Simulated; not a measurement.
# Fe2V2O8, PBE: a self-consistent calculation at fixed positions

Program: an electronic-structure code (development build), plane waves with its own PAW datasets. The cell matches entry 1544379 of the Crystallography Open Database, at 0.993 times its volume per atom.

## Input

Lengths are in Å, energies in eV and positions fractional. Keys for the starting density, mixing and convergence are left out.

```yaml
crystal:
  lattice:
    - [2.80714563, 4.12583176, 0.0]
    - [2.80714563, -4.12583176, 0.0]
    - [0.0, 0.0, -6.09647951]
  atoms:
    - { symbol: Fe, position: [0.0, 0.0, 0.0], spin: 4.0 }
    - { symbol: Fe, position: [0.0, 0.0, 0.5], spin: -4.0 }
    - { symbol: V, position: [0.3599, 0.6401, 0.75], spin: 2.0 }
    - { symbol: V, position: [0.6401, 0.3599, 0.25], spin: -2.0 }
    - { symbol: O, position: [0.2413, 0.7587, 0.9676], spin: 0.0 }
    - { symbol: O, position: [0.7587, 0.2413, 0.4676], spin: 0.0 }
    - { symbol: O, position: [0.7587, 0.2413, 0.0324], spin: 0.0 }
    - { symbol: O, position: [0.2413, 0.7587, 0.5324], spin: 0.0 }
    - { symbol: O, position: [0.2154, 0.2552, 0.75], spin: 0.0 }
    - { symbol: O, position: [0.7846, 0.7448, 0.25], spin: 0.0 }
    - { symbol: O, position: [0.2552, 0.2154, 0.25], spin: 0.0 }
    - { symbol: O, position: [0.7448, 0.7846, 0.75], spin: 0.0 }
kpoints:
  mp_grid: { grid: [4, 4, 3], shift: [0.0, 0.0, 0.0] }
magnetization:
  spin_polarized: true
scf:
  occupations: { method: fermi_dirac }
hamiltonian:
  pseudopotentials: { kind: paw }
  xc: pbe
basis:
  ecutwfc: 420
```

## Result

- Free energy: -19327.7338 eV per cell, -1610.6445 eV per atom (its zero depends on the PAW datasets)
- Energy extrapolated to zero smearing: -19327.7205 eV per cell
- Valence electrons: 106
- k-points at the start of the run: 17
- Spin: collinear
- Total spin moment of the cell: about 0.0 μB

Electrons near each atom are the smooth valence density's integral over a sphere (radii in Å: Fe 1.40, V 1.40, O 0.95). The spheres may overlap, only waves up to 11 Å⁻¹ are summed, and the values aren't ionic charges. The spin moments are the program's own, from other spheres that don't overlap.

| Atom | Electrons | Spin moment, μB |
|---|---|---|
| Fe 1 | 15.77 | 3.68 |
| Fe 2 | 15.77 | -3.68 |
| V 3 | 14.80 | 0.00 |
| V 4 | 14.80 | 0.00 |
| O 5 | 5.74 | 0.07 |
| O 6 | 5.74 | -0.07 |
| O 7 | 5.74 | 0.07 |
| O 8 | 5.74 | -0.07 |
| O 9 | 5.73 | 0.00 |
| O 10 | 5.73 | 0.00 |
| O 11 | 5.73 | 0.00 |
| O 12 | 5.73 | 0.00 |

Long-wave Fourier components of the smooth valence density, as its integral over the cell times exp(-iG·r), in electrons:

| h k l | d, Å | Re | Im |
|---|---|---|---|
| 0 1 0 | 4.642 | 16.7 | 0.00 |
| 1 0 0 | 4.642 | 16.7 | 0.00 |
| 1 -1 0 | 4.126 | 21.3 | 0.00 |
| 0 1 1 | 3.693 | -18.0 | 0.00 |
| 0 1 -1 | 3.693 | 18.0 | 0.00 |
| 1 0 1 | 3.693 | 18.0 | 0.00 |
| 1 0 -1 | 3.693 | -18.0 | 0.00 |
| 1 -1 1 | 3.417 | -21.7 | 0.00 |
| 1 -1 -1 | 3.417 | 21.7 | 0.00 |
| 0 0 2 | 3.048 | 4.30 | 0.00 |
| 1 1 0 | 2.807 | 37.2 | 0.00 |
| 0 1 2 | 2.548 | 28.9 | 0.00 |
| 0 1 -2 | 2.548 | 28.9 | 0.00 |
| 1 0 2 | 2.548 | 28.9 | 0.00 |

This state isn't known to be the ground state.
